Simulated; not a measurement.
# Mo6NaSe8, r2SCAN: a self-consistent calculation at fixed positions

Program: an electronic-structure code (development build), plane waves with its own PAW datasets. The cell is strained, with displaced atoms. It was generated, and needn't be a real material.

## Input

Lengths are in Å, energies in eV and positions fractional. Keys for the starting density, mixing and convergence are left out.

```yaml
crystal:
  lattice:
    - [4.954431, 2.950272, 4.086996]
    - [-4.731262, 2.743732, 3.959637]
    - [-0.067284, -5.754251, 4.065944]
  atoms:
    - { symbol: Mo, position: [0.420972, 0.596339, 0.246555] }
    - { symbol: Mo, position: [0.212006, 0.424159, 0.536038] }
    - { symbol: Mo, position: [0.576989, 0.244602, 0.398427] }
    - { symbol: Mo, position: [0.592276, 0.427945, 0.757602] }
    - { symbol: Mo, position: [0.785042, 0.565896, 0.458606] }
    - { symbol: Mo, position: [0.455804, 0.775748, 0.579883] }
    - { symbol: Na, position: [0.023204, 0.983601, 0.031868] }
    - { symbol: Se, position: [0.762084, 0.36235, 0.085592] }
    - { symbol: Se, position: [0.105433, 0.751448, 0.397864] }
    - { symbol: Se, position: [0.381291, 0.103567, 0.750014] }
    - { symbol: Se, position: [0.241989, 0.664701, 0.869691] }
    - { symbol: Se, position: [0.873166, 0.24605, 0.644413] }
    - { symbol: Se, position: [0.616505, 0.867015, 0.228662] }
    - { symbol: Se, position: [0.239866, 0.262579, 0.232359] }
    - { symbol: Se, position: [0.765207, 0.770378, 0.767115] }
kpoints:
  mp_grid: { grid: [3, 3, 3], shift: [0.0, 0.5, 0.0] }
magnetization:
  spin_polarized: false
scf:
  occupations: { method: fermi_dirac }
  lower_state_search: "off"
hamiltonian:
  pseudopotentials: { kind: paw }
  xc: r2scan
basis:
  ecutwfc: 500
```

## Result

- Free energy: -75126.1536 eV per cell, -5008.4102 eV per atom (its zero depends on the PAW datasets)
- Energy extrapolated to zero smearing: -75126.0183 eV per cell
- Valence electrons: 221
- k-points at the start of the run: 14
- Spin: not polarised

Electrons near each atom are the smooth valence density's integral over a sphere (radii in Å: Mo 1.40, Na 1.40, Se 1.40). The spheres may overlap, only waves up to 11 Å⁻¹ are summed, and the values aren't ionic charges.

| Atom | Electrons |
|---|---|
| Mo 1 | 12.71 |
| Mo 2 | 12.55 |
| Mo 3 | 12.50 |
| Mo 4 | 12.63 |
| Mo 5 | 12.64 |
| Mo 6 | 12.64 |
| Na 7 | 8.22 |
| Se 8 | 15.02 |
| Se 9 | 15.18 |
| Se 10 | 15.05 |
| Se 11 | 14.99 |
| Se 12 | 15.19 |
| Se 13 | 15.21 |
| Se 14 | 15.21 |
| Se 15 | 15.12 |

Long-wave Fourier components of the smooth valence density, as its integral over the cell times exp(-iG·r), in electrons:

| h k l | d, Å | Re | Im |
|---|---|---|---|
| 1 0 0 | 7.066 | -26.0 | 3.35 |
| 0 0 1 | 7.045 | -28.7 | 2.71 |
| 0 1 0 | 6.750 | -26.9 | 4.98 |
| 1 0 -1 | 5.025 | 11.4 | 0.75 |
| 1 0 1 | 4.954 | -1.44 | 3.01 |
| 1 1 0 | 4.925 | 7.32 | -4.66 |
| 0 1 1 | 4.907 | 10.8 | 1.40 |
| 0 1 -1 | 4.841 | 14.9 | -4.41 |
| 1 -1 0 | 4.838 | -3.36 | -1.44 |
| 1 1 -1 | 4.036 | 6.74 | -6.26 |
| 1 1 1 | 4.036 | 20.1 | -1.39 |
| 1 -1 -1 | 4.025 | 0.29 | 6.40 |
| 1 -1 1 | 3.953 | 16.2 | -8.11 |
| 2 0 0 | 3.533 | -30.6 | -4.01 |

This state isn't known to be the ground state.
